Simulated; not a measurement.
# C4La2B4, HSE06: a self-consistent calculation at fixed positions

Program: an electronic-structure code (development build), plane waves with its own PAW datasets. The cell is strained, with displaced atoms. It was generated, and needn't be a real material.

## Input

Lengths are in Å, energies in eV and positions fractional. Keys for the starting density, mixing and convergence are left out.

```yaml
crystal:
  lattice:
    - [3.791466, 0.000738, 0.000857]
    - [0.000738, 3.752573, -0.032442]
    - [0.001778, -0.067261, 7.808395]
  atoms:
    - { symbol: C, position: [0.196958, 0.521688, 0.25204] }
    - { symbol: C, position: [0.5098, 0.799078, 0.750534] }
    - { symbol: C, position: [0.82713, 0.506474, 0.250893] }
    - { symbol: C, position: [0.537824, 0.135638, 0.74891] }
    - { symbol: La, position: [0.031086, 0.001616, 0.009317] }
    - { symbol: La, position: [0.972816, 0.033971, 0.501723] }
    - { symbol: B, position: [0.497054, 0.242327, 0.255908] }
    - { symbol: B, position: [0.184475, 0.481909, 0.750911] }
    - { symbol: B, position: [0.491986, 0.780194, 0.260649] }
    - { symbol: B, position: [0.735562, 0.499189, 0.756389] }
kpoints:
  mp_grid: { grid: [3, 3, 2], shift: [0, 0, 0] }
magnetization:
  spin_polarized: false
scf:
  occupations: { method: fermi_dirac, width: 0.0297 }
hamiltonian:
  pseudopotentials: { kind: paw }
  xc: hse06
basis:
  ecutwfc: 420
```

## Result

The hybrid ran on the mesh above. Its free energy and density were then corrected to a 5×5×3 mesh, by adding the change that a PBE run showed between the two meshes.

- Free energy: -14138.1979 eV per cell, -1413.8198 eV per atom (its zero depends on the PAW datasets)
- Valence electrons: 50
- k-points at the start of the run: 10
- Spin: not polarised

Electrons near each atom are the smooth valence density's integral over a sphere (radii in Å: C 1.06, La 1.40, B 1.15). The spheres may overlap, only waves up to 11 Å⁻¹ are summed, and the values aren't ionic charges.

| Atom | Electrons |
|---|---|
| C 1 | 4.66 |
| C 2 | 4.84 |
| C 3 | 4.47 |
| C 4 | 4.64 |
| La 5 | 8.31 |
| La 6 | 8.34 |
| B 7 | 3.71 |
| B 8 | 3.20 |
| B 9 | 3.76 |
| B 10 | 4.00 |

Long-wave Fourier components of the smooth valence density, as its integral over the cell times exp(-iG·r), in electrons:

| h k l | d, Å | Re | Im |
|---|---|---|---|
| 0 0 1 | 7.808 | -0.26 | -0.45 |
| 0 0 2 | 3.904 | -7.82 | -0.16 |
| 1 0 0 | 3.792 | 4.50 | 0.60 |
| 0 1 0 | 3.752 | 4.74 | -0.42 |
| 1 0 1 | 3.411 | -1.18 | -5.23 |
| 1 0 -1 | 3.410 | 1.44 | 1.85 |
| 0 1 -1 | 3.405 | -0.10 | -2.77 |
| 0 1 1 | 3.359 | 0.13 | 4.63 |
| 0 1 -2 | 2.729 | 11.0 | -0.78 |
| 1 0 2 | 2.720 | 11.0 | -1.30 |
| 1 0 -2 | 2.719 | 11.2 | 0.01 |
| 0 1 2 | 2.682 | 10.4 | -1.96 |
| 1 1 0 | 2.667 | 2.14 | -0.83 |
| 1 -1 0 | 2.666 | 1.20 | 1.30 |

This state isn't known to be the ground state.
